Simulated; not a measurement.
# Cl2F4B6, PBE: a self-consistent calculation at fixed positions

Program: an electronic-structure code (development build), plane waves with its own PAW datasets. The cell is disordered. It was generated, and needn't be a real material.

## Input

Lengths are in Å, energies in eV and positions fractional. Keys for the starting density, mixing and convergence are left out.

```yaml
crystal:
  lattice:
    - [4.486405, -1.379016, -0.529678]
    - [-0.42847, 6.230572, 0.184353]
    - [-0.246631, -0.477481, 6.585469]
  atoms:
    - { symbol: Cl, position: [0.151312, 0.306255, 0.538238] }
    - { symbol: Cl, position: [0.442068, 0.762031, 0.494927] }
    - { symbol: F, position: [0.939454, 0.885322, 0.716899] }
    - { symbol: F, position: [0.669979, 0.125836, 0.921251] }
    - { symbol: F, position: [0.663432, 0.973674, 0.206805] }
    - { symbol: F, position: [0.190271, 0.493911, 0.18199] }
    - { symbol: B, position: [0.19878, 0.215179, 0.938635] }
    - { symbol: B, position: [0.275498, 0.772541, 0.936966] }
    - { symbol: B, position: [0.74213, 0.514277, 0.998716] }
    - { symbol: B, position: [0.827282, 0.561993, 0.39093] }
    - { symbol: B, position: [0.609873, 0.201966, 0.58279] }
    - { symbol: B, position: [0.16906, 0.989199, 0.253806] }
kpoints:
  mp_grid: { grid: [4, 3, 3], shift: [0.0, 0.0, 0.0] }
magnetization:
  spin_polarized: false
scf:
  occupations: { method: fermi_dirac }
  lower_state_search: "off"
hamiltonian:
  pseudopotentials: { kind: paw }
  xc: pbe
basis:
  ecutwfc: 420
```

## Result

- Free energy: -6300.0693 eV per cell, -525.0058 eV per atom (its zero depends on the PAW datasets)
- Energy extrapolated to zero smearing: -6300.0169 eV per cell
- Valence electrons: 60
- k-points at the start of the run: 19
- Spin: not polarised

Electrons near each atom are the smooth valence density's integral over a sphere (radii in Å: Cl 1.28, F 0.96, B 1.15). The spheres may overlap, only waves up to 11 Å⁻¹ are summed, and the values aren't ionic charges.

| Atom | Electrons |
|---|---|
| Cl 1 | 6.06 |
| Cl 2 | 6.00 |
| F 3 | 6.56 |
| F 4 | 6.53 |
| F 5 | 6.56 |
| F 6 | 6.57 |
| B 7 | 1.82 |
| B 8 | 1.80 |
| B 9 | 1.84 |
| B 10 | 1.85 |
| B 11 | 1.90 |
| B 12 | 1.84 |

Long-wave Fourier components of the smooth valence density, as its integral over the cell times exp(-iG·r), in electrons:

| h k l | d, Å | Re | Im |
|---|---|---|---|
| 0 0 1 | 6.527 | 0.02 | -2.46 |
| 0 1 0 | 5.805 | 7.39 | 0.02 |
| 0 1 -1 | 4.551 | 1.34 | -9.68 |
| 1 0 0 | 4.357 | 0.60 | 1.02 |
| 1 -1 0 | 4.333 | -4.39 | 14.0 |
| 0 1 1 | 4.152 | 4.07 | 1.91 |
| 1 0 -1 | 3.906 | 2.50 | 1.11 |
| 1 -1 -1 | 3.753 | -15.7 | -7.50 |
| 1 -1 1 | 3.482 | 2.42 | 5.17 |
| 1 0 1 | 3.395 | -5.16 | 9.10 |
| 0 0 2 | 3.263 | -0.89 | -4.46 |
| 1 1 0 | 2.996 | -3.75 | 12.6 |
| 1 -2 0 | 2.972 | -1.81 | -2.56 |
| 0 1 -2 | 2.964 | -7.26 | -8.42 |

This state isn't known to be the ground state.
